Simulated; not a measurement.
# Nb2O10P2, PBE: a self-consistent calculation at fixed positions

Program: an electronic-structure code (development build), plane waves with its own PAW datasets. The cell matches entry 1517726 of the Crystallography Open Database, at 1.048 times its volume per atom.

## Input

Lengths are in Å, energies in eV and positions fractional. Keys for the starting density, mixing and convergence are left out.

```yaml
crystal:
  lattice:
    - [6.505888, 0.0, 0.0]
    - [0.0, 6.505888, 0.0]
    - [0.0, 0.0, 4.18708]
  atoms:
    - { symbol: Nb, position: [0.25, 0.25, 0.7813] }
    - { symbol: Nb, position: [0.75, 0.75, 0.2187] }
    - { symbol: O, position: [0.25, 0.25, 0.2049] }
    - { symbol: O, position: [0.75, 0.75, 0.7951] }
    - { symbol: P, position: [0.25, 0.75, 0.5] }
    - { symbol: P, position: [0.75, 0.25, 0.5] }
    - { symbol: O, position: [0.75, 0.4444, 0.2875] }
    - { symbol: O, position: [0.0556, 0.75, 0.2875] }
    - { symbol: O, position: [0.75, 0.0556, 0.2875] }
    - { symbol: O, position: [0.4444, 0.75, 0.2875] }
    - { symbol: O, position: [0.25, 0.5556, 0.7125] }
    - { symbol: O, position: [0.5556, 0.25, 0.7125] }
    - { symbol: O, position: [0.25, 0.9444, 0.7125] }
    - { symbol: O, position: [0.9444, 0.25, 0.7125] }
kpoints:
  mp_grid: { grid: [3, 3, 4], shift: [0.5, 0.5, 0.0] }
magnetization:
  spin_polarized: false
scf:
  occupations: { method: fermi_dirac }
  lower_state_search: "off"
hamiltonian:
  pseudopotentials: { kind: paw }
  xc: pbe
basis:
  ecutwfc: 420
```

## Result

- Free energy: -16300.0802 eV per cell, -1164.2914 eV per atom (its zero depends on the PAW datasets)
- Energy extrapolated to zero smearing: -16300.0802 eV per cell
- Valence electrons: 96
- k-points at the start of the run: 9
- Spin: not polarised

Electrons near each atom are the smooth valence density's integral over a sphere (radii in Å: Nb 1.40, O 0.95, P 1.39). The spheres may overlap, only waves up to 11 Å⁻¹ are summed, and the values aren't ionic charges.

| Atom | Electrons |
|---|---|
| Nb 1 | 11.99 |
| Nb 2 | 11.99 |
| O 3 | 5.72 |
| O 4 | 5.72 |
| P 5 | 9.50 |
| P 6 | 9.50 |
| O 7 | 5.92 |
| O 8 | 5.92 |
| O 9 | 5.92 |
| O 10 | 5.92 |
| O 11 | 5.92 |
| O 12 | 5.92 |
| O 13 | 5.92 |
| O 14 | 5.92 |

Long-wave Fourier components of the smooth valence density, as its integral over the cell times exp(-iG·r), in electrons:

| h k l | d, Å | Re | Im |
|---|---|---|---|
| 1 1 0 | 4.600 | -8.72 | 0.00 |
| 1 -1 0 | 4.600 | 8.72 | 0.00 |
| 0 0 1 | 4.187 | -8.45 | 0.00 |
| 0 1 1 | 3.521 | 18.1 | 0.00 |
| 0 1 -1 | 3.521 | -18.1 | 0.00 |
| 1 0 1 | 3.521 | 18.1 | 0.00 |
| 1 0 -1 | 3.521 | -18.1 | 0.00 |
| 0 2 0 | 3.253 | -31.4 | 0.00 |
| 2 0 0 | 3.253 | -31.4 | 0.00 |
| 1 1 1 | 3.096 | -11.3 | 0.00 |
| 1 1 -1 | 3.096 | -11.3 | 0.00 |
| 1 -1 1 | 3.096 | 11.3 | 0.00 |
| 1 -1 -1 | 3.096 | 11.3 | 0.00 |
| 0 2 1 | 2.569 | -1.67 | 0.00 |

This state isn't known to be the ground state.
